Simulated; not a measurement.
# Tm2B4, a composed functional: a self-consistent calculation at fixed positions

Program: an electronic-structure code (development build), plane waves with its own PAW datasets. The cell is a known structure type with other elements put in, then strained and with its atoms displaced. It was generated, and needn't be a real material.

## Input

Lengths are in Å, energies in eV and positions fractional. Keys for the starting density, mixing and convergence are left out.

```yaml
crystal:
  lattice:
    - [-0.050564, 3.611972, 0.128524]
    - [3.430544, -0.050564, -0.100038]
    - [1.863156, 1.558227, -6.0081]
  atoms:
    - { symbol: Tm, position: [0.993454, 0.019195, 0.007649] }
    - { symbol: Tm, position: [0.74212, 0.257656, 0.503786] }
    - { symbol: B, position: [0.406218, 0.416211, 0.158524] }
    - { symbol: B, position: [0.191804, 0.682715, 0.673274] }
    - { symbol: B, position: [0.329926, 0.775777, 0.345523] }
    - { symbol: B, position: [0.598648, 0.585193, 0.862227] }
kpoints:
  mp_grid: { grid: [5, 6, 3], shift: [0.5, 0.5, 0.0] }
magnetization:
  spin_polarized: false
scf:
  occupations: { method: gaussian, width: 0.1177 }
  lower_state_search: "off"
hamiltonian:
  pseudopotentials: { kind: paw }
  xc: { exchange: rpw86, correlation: pbe }
basis:
  ecutwfc: 420
```

## Result

- Free energy: -26593.4529 eV per cell, -4432.2421 eV per atom (its zero depends on the PAW datasets)
- Energy extrapolated to zero smearing: -26593.3722 eV per cell
- Valence electrons: 58
- k-points at the start of the run: 45
- Spin: not polarised

Electrons near each atom are the smooth valence density's integral over a sphere (radii in Å: Tm 1.40, B 1.15). The spheres may overlap, only waves up to 11 Å⁻¹ are summed, and the values aren't ionic charges.

| Atom | Electrons |
|---|---|
| Tm 1 | 21.09 |
| Tm 2 | 21.04 |
| B 3 | 2.86 |
| B 4 | 2.68 |
| B 5 | 2.80 |
| B 6 | 2.82 |

Long-wave Fourier components of the smooth valence density, as its integral over the cell times exp(-iG·r), in electrons:

| h k l | d, Å | Re | Im |
|---|---|---|---|
| 0 0 1 | 6.003 | 0.40 | -0.56 |
| 1 0 0 | 3.521 | 13.2 | 14.7 |
| 1 0 1 | 3.386 | 14.5 | -14.0 |
| 0 1 1 | 3.344 | 14.9 | 11.7 |
| 0 1 0 | 3.246 | 12.4 | -15.5 |
| 0 0 2 | 3.002 | 29.3 | -1.98 |
| 1 0 -1 | 2.778 | 16.0 | -13.3 |
| 0 1 2 | 2.678 | 12.3 | -18.1 |
| 1 0 2 | 2.588 | 13.6 | 13.7 |
| 0 1 -1 | 2.533 | 14.2 | 12.5 |
| 1 -1 0 | 2.515 | -0.01 | 1.27 |
| 1 1 1 | 2.452 | -0.04 | -1.61 |
| 1 -1 -1 | 2.399 | 28.3 | 4.40 |
| 1 1 0 | 2.276 | 27.7 | -0.96 |

This state isn't known to be the ground state.
